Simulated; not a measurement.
# Si2Ca4, PBE0: a self-consistent calculation at fixed positions

Program: an electronic-structure code (development build), plane waves with its own PAW datasets. The cell is a known structure type with other elements put in, then strained and with its atoms displaced. It was generated, and needn't be a real material.

## Input

Lengths are in Å, energies in eV and positions fractional. Keys for the starting density, mixing and convergence are left out.

```yaml
crystal:
  lattice:
    - [2.721208, 4.725099, -0.065957]
    - [-2.679573, 4.701061, -0.010979]
    - [-0.071591, -0.057841, 7.185581]
  atoms:
    - { symbol: Si, position: [0.356684, 0.358638, 0.285458] }
    - { symbol: Si, position: [0.682782, 0.679239, 0.767309] }
    - { symbol: Ca, position: [0.946903, 0.990115, 0.062941] }
    - { symbol: Ca, position: [0.981716, 0.99821, 0.503132] }
    - { symbol: Ca, position: [0.298475, 0.316467, 0.795059] }
    - { symbol: Ca, position: [0.687889, 0.694222, 0.304366] }
kpoints:
  mp_grid: { grid: [2, 2, 2], shift: [0, 0, 0] }
magnetization:
  spin_polarized: false
scf:
  occupations: { method: fermi_dirac }
hamiltonian:
  pseudopotentials: { kind: paw }
  xc: pbe0
basis:
  ecutwfc: 420
```

## Result

The hybrid ran on the mesh above. Its free energy and density were then corrected to a 4×4×3 mesh, by adding the change that a PBE run showed between the two meshes.

- Free energy: -8545.5892 eV per cell, -1424.2649 eV per atom (its zero depends on the PAW datasets)
- Valence electrons: 48
- k-points at the start of the run: 8
- Spin: not polarised

Electrons near each atom are the smooth valence density's integral over a sphere (radii in Å: Si 1.40, Ca 1.40). The spheres may overlap, only waves up to 11 Å⁻¹ are summed, and the values aren't ionic charges.

| Atom | Electrons |
|---|---|
| Si 1 | 3.01 |
| Si 2 | 2.98 |
| Ca 3 | 8.35 |
| Ca 4 | 8.35 |
| Ca 5 | 8.36 |
| Ca 6 | 8.40 |

Long-wave Fourier components of the smooth valence density, as its integral over the cell times exp(-iG·r), in electrons:

| h k l | d, Å | Re | Im |
|---|---|---|---|
| 0 0 1 | 7.184 | -1.53 | -2.90 |
| 1 1 0 | 4.713 | 0.83 | 4.28 |
| 1 0 0 | 4.703 | 6.65 | 3.43 |
| 0 1 0 | 4.668 | 6.50 | 1.09 |
| 1 0 -1 | 3.981 | -9.87 | -0.66 |
| 1 1 -1 | 3.970 | 3.28 | 7.07 |
| 0 1 1 | 3.931 | 8.35 | -5.49 |
| 1 1 1 | 3.912 | -4.80 | 0.37 |
| 0 1 -1 | 3.898 | -9.03 | -0.47 |
| 1 0 1 | 3.890 | 9.14 | -3.47 |
| 0 0 2 | 3.592 | -2.70 | 3.75 |
| 1 0 -2 | 2.890 | 11.7 | 8.45 |
| 1 1 -2 | 2.879 | 14.3 | 10.4 |
| 0 1 2 | 2.860 | 12.9 | -6.22 |

This state isn't known to be the ground state.
